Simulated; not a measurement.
# RbF3V, revPBE: a self-consistent calculation at fixed positions

Program: an electronic-structure code (development build), plane waves with its own PAW datasets. The cell is strained, with displaced atoms. It was generated, and needn't be a real material.

## Input

Lengths are in Å, energies in eV and positions fractional. Keys for the starting density, mixing and convergence are left out.

```yaml
crystal:
  lattice:
    - [4.175543, 0.088541, -0.027198]
    - [0.088541, 4.151496, 0.028462]
    - [-0.027198, 0.028462, 4.206001]
  atoms:
    - { symbol: Rb, position: [0.978874, 0.963097, 0.978753] }
    - { symbol: F, position: [0.446113, 0.580328, 0.993737] }
    - { symbol: F, position: [0.974534, 0.530369, 0.48684] }
    - { symbol: F, position: [0.487417, 0.002327, 0.468049] }
    - { symbol: V, position: [0.482391, 0.560817, 0.504165], spin: 2.0 }
kpoints:
  mp_grid: { grid: [4, 4, 4], shift: [0.0, 0.0, 0.0] }
magnetization:
  spin_polarized: true
scf:
  occupations: { method: fermi_dirac, width: 0.0295 }
hamiltonian:
  pseudopotentials: { kind: paw }
  xc: revpbe
basis:
  ecutwfc: 420
```

## Result

- Free energy: -8621.2641 eV per cell, -1724.2528 eV per atom (its zero depends on the PAW datasets)
- Energy extrapolated to zero smearing: -8621.2641 eV per cell
- Valence electrons: 43
- k-points at the start of the run: 36
- Spin: collinear
- Total spin moment of the cell: about 3.0 μB

Electrons near each atom are the smooth valence density's integral over a sphere (radii in Å: Rb 1.40, F 0.96, V 1.40). The spheres may overlap, only waves up to 11 Å⁻¹ are summed, and the values aren't ionic charges. The spin moments are the program's own, from other spheres that don't overlap.

| Atom | Electrons | Spin moment, μB |
|---|---|---|
| Rb 1 | 7.54 | 0.00 |
| F 2 | 6.75 | 0.02 |
| F 3 | 6.75 | 0.02 |
| F 4 | 6.78 | 0.04 |
| V 5 | 12.50 | 1.99 |

Long-wave Fourier components of the smooth valence density, as its integral over the cell times exp(-iG·r), in electrons:

| h k l | d, Å | Re | Im |
|---|---|---|---|
| 0 0 1 | 4.205 | -10.4 | -0.48 |
| 1 0 0 | 4.172 | -10.1 | -1.91 |
| 0 1 0 | 4.148 | -8.98 | 9.19 |
| 1 1 0 | 3.007 | 6.44 | -1.88 |
| 1 0 -1 | 2.982 | 7.16 | -1.58 |
| 0 1 1 | 2.974 | 6.68 | -1.00 |
| 1 0 1 | 2.942 | 7.06 | -0.06 |
| 0 1 -1 | 2.933 | 7.07 | 0.02 |
| 1 -1 0 | 2.881 | 4.28 | 5.18 |
| 1 1 1 | 2.446 | 10.1 | 4.51 |
| 1 1 -1 | 2.445 | 10.3 | 0.27 |
| 1 -1 -1 | 2.398 | 9.33 | -0.01 |
| 1 -1 1 | 2.356 | 8.31 | 3.93 |
| 0 0 2 | 2.103 | 20.5 | 2.91 |

This state isn't known to be the ground state.
